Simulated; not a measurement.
# La8In4, r2SCAN: a self-consistent calculation at fixed positions

Program: an electronic-structure code (development build), plane waves with its own PAW datasets. The cell is disordered. It was generated, and needn't be a real material.

## Input

Lengths are in Å, energies in eV and positions fractional. Keys for the starting density, mixing and convergence are left out.

```yaml
crystal:
  lattice:
    - [8.493668, -0.471141, -2.022676]
    - [-1.645794, 7.397483, -0.202849]
    - [-0.894728, 0.378751, 6.953499]
  atoms:
    - { symbol: La, position: [0.187718, 0.875993, 0.968394] }
    - { symbol: La, position: [0.637997, 0.076697, 0.089568] }
    - { symbol: La, position: [0.714673, 0.65376, 0.052795] }
    - { symbol: La, position: [0.987831, 0.514965, 0.508584] }
    - { symbol: In, position: [0.590116, 0.370323, 0.340981] }
    - { symbol: In, position: [0.745734, 0.693928, 0.621129] }
    - { symbol: In, position: [0.96797, 0.423705, 0.073727] }
    - { symbol: In, position: [0.571684, 0.333338, 0.720891] }
    - { symbol: La, position: [0.421871, 0.88722, 0.554563] }
    - { symbol: La, position: [0.026, 0.986939, 0.407637] }
    - { symbol: La, position: [0.855583, 0.111382, 0.746145] }
    - { symbol: La, position: [0.288661, 0.441184, 0.968328] }
kpoints:
  mp_grid: { grid: [3, 3, 3], shift: [0.0, 0.5, 0.0] }
magnetization:
  spin_polarized: false
scf:
  occupations: { method: cold, width: 0.2032 }
  lower_state_search: "off"
hamiltonian:
  pseudopotentials: { kind: paw }
  xc: r2scan
basis:
  ecutwfc: 500
```

## Result

- Free energy: -72565.2009 eV per cell, -6047.1001 eV per atom (its zero depends on the PAW datasets)
- Energy extrapolated to zero smearing: -72565.1934 eV per cell
- Valence electrons: 140
- k-points at the start of the run: 14
- Spin: not polarised

Electrons near each atom are the smooth valence density's integral over a sphere (radii in Å: La 1.40, In 1.40). The spheres may overlap, only waves up to 11 Å⁻¹ are summed, and the values aren't ionic charges.

| Atom | Electrons |
|---|---|
| La 1 | 8.18 |
| La 2 | 8.27 |
| La 3 | 8.32 |
| La 4 | 8.30 |
| In 5 | 11.68 |
| In 6 | 11.61 |
| In 7 | 11.61 |
| In 8 | 11.60 |
| La 9 | 8.18 |
| La 10 | 8.24 |
| La 11 | 8.31 |
| La 12 | 8.22 |

Long-wave Fourier components of the smooth valence density, as its integral over the cell times exp(-iG·r), in electrons:

| h k l | d, Å | Re | Im |
|---|---|---|---|
| 1 0 0 | 7.901 | -0.17 | 26.6 |
| 0 1 0 | 7.319 | -13.7 | -5.14 |
| 0 0 1 | 6.556 | 1.94 | 7.66 |
| 1 0 -1 | 6.250 | 6.78 | -3.84 |
| 1 -1 0 | 6.219 | -4.19 | -17.0 |
| 1 -1 -1 | 5.186 | -4.37 | 7.51 |
| 0 1 -1 | 4.988 | -1.73 | -9.38 |
| 1 1 0 | 4.794 | 4.51 | -1.49 |
| 0 1 1 | 4.785 | -8.44 | -2.54 |
| 1 1 -1 | 4.413 | -1.83 | 3.50 |
| 1 0 1 | 4.345 | 1.22 | -12.1 |
| 2 0 -1 | 4.083 | -7.60 | 7.31 |
| 1 -1 1 | 4.047 | -9.45 | 16.5 |
| 2 -1 -1 | 3.993 | -3.68 | -12.5 |

This state isn't known to be the ground state.
